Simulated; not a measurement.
# In2Sb2, PBE: a self-consistent calculation at fixed positions

Program: an electronic-structure code (development build), plane waves with its own PAW datasets. The cell is disordered. It was generated, and needn't be a real material.

## Input

Lengths are in Å, energies in eV and positions fractional. Keys for the starting density, mixing and convergence are left out.

```yaml
crystal:
  lattice:
    - [4.154236, 0.684354, -0.631283]
    - [-0.276959, 5.285764, 0.4274]
    - [-0.536406, -0.939452, 4.637041]
  atoms:
    - { symbol: In, position: [0.327517, 0.974, 0.818957] }
    - { symbol: In, position: [0.017839, 0.629424, 0.076817] }
    - { symbol: Sb, position: [0.8842, 0.162627, 0.282305] }
    - { symbol: Sb, position: [0.458622, 0.441305, 0.615036] }
kpoints:
  mp_grid: { grid: [5, 4, 4], shift: [0.0, 0.0, 0.0] }
magnetization:
  spin_polarized: false
scf:
  occupations: { method: fermi_dirac }
  lower_state_search: "off"
hamiltonian:
  pseudopotentials: { kind: paw }
  xc: pbe
basis:
  ecutwfc: 420
```

## Result

- Free energy: -24163.4403 eV per cell, -6040.8601 eV per atom (its zero depends on the PAW datasets)
- Energy extrapolated to zero smearing: -24163.4136 eV per cell
- Valence electrons: 56
- k-points at the start of the run: 42
- Spin: not polarised

Electrons near each atom are the smooth valence density's integral over a sphere (radii in Å: In 1.40, Sb 1.40). The spheres may overlap, only waves up to 11 Å⁻¹ are summed, and the values aren't ionic charges.

| Atom | Electrons |
|---|---|
| In 1 | 11.53 |
| In 2 | 11.53 |
| Sb 3 | 13.18 |
| Sb 4 | 13.18 |

Long-wave Fourier components of the smooth valence density, as its integral over the cell times exp(-iG·r), in electrons:

| h k l | d, Å | Re | Im |
|---|---|---|---|
| 0 1 0 | 5.264 | -1.87 | -5.48 |
| 0 0 1 | 4.545 | 2.00 | 0.74 |
| 1 0 0 | 4.070 | 2.54 | -4.89 |
| 0 1 -1 | 3.601 | 8.75 | 11.6 |
| 1 0 -1 | 3.564 | -3.07 | 18.0 |
| 1 1 0 | 3.332 | 9.48 | 1.65 |
| 0 1 1 | 3.299 | -0.07 | 9.14 |
| 1 1 -1 | 3.146 | -16.0 | 2.68 |
| 1 -1 0 | 3.118 | -3.21 | -3.23 |
| 1 -1 -1 | 2.789 | -24.1 | -12.9 |
| 1 0 1 | 2.683 | 20.9 | -19.7 |
| 0 2 0 | 2.632 | 8.15 | -6.21 |
| 1 -1 1 | 2.398 | -0.71 | -1.47 |
| 1 1 1 | 2.384 | -7.16 | -3.82 |

This state isn't known to be the ground state.
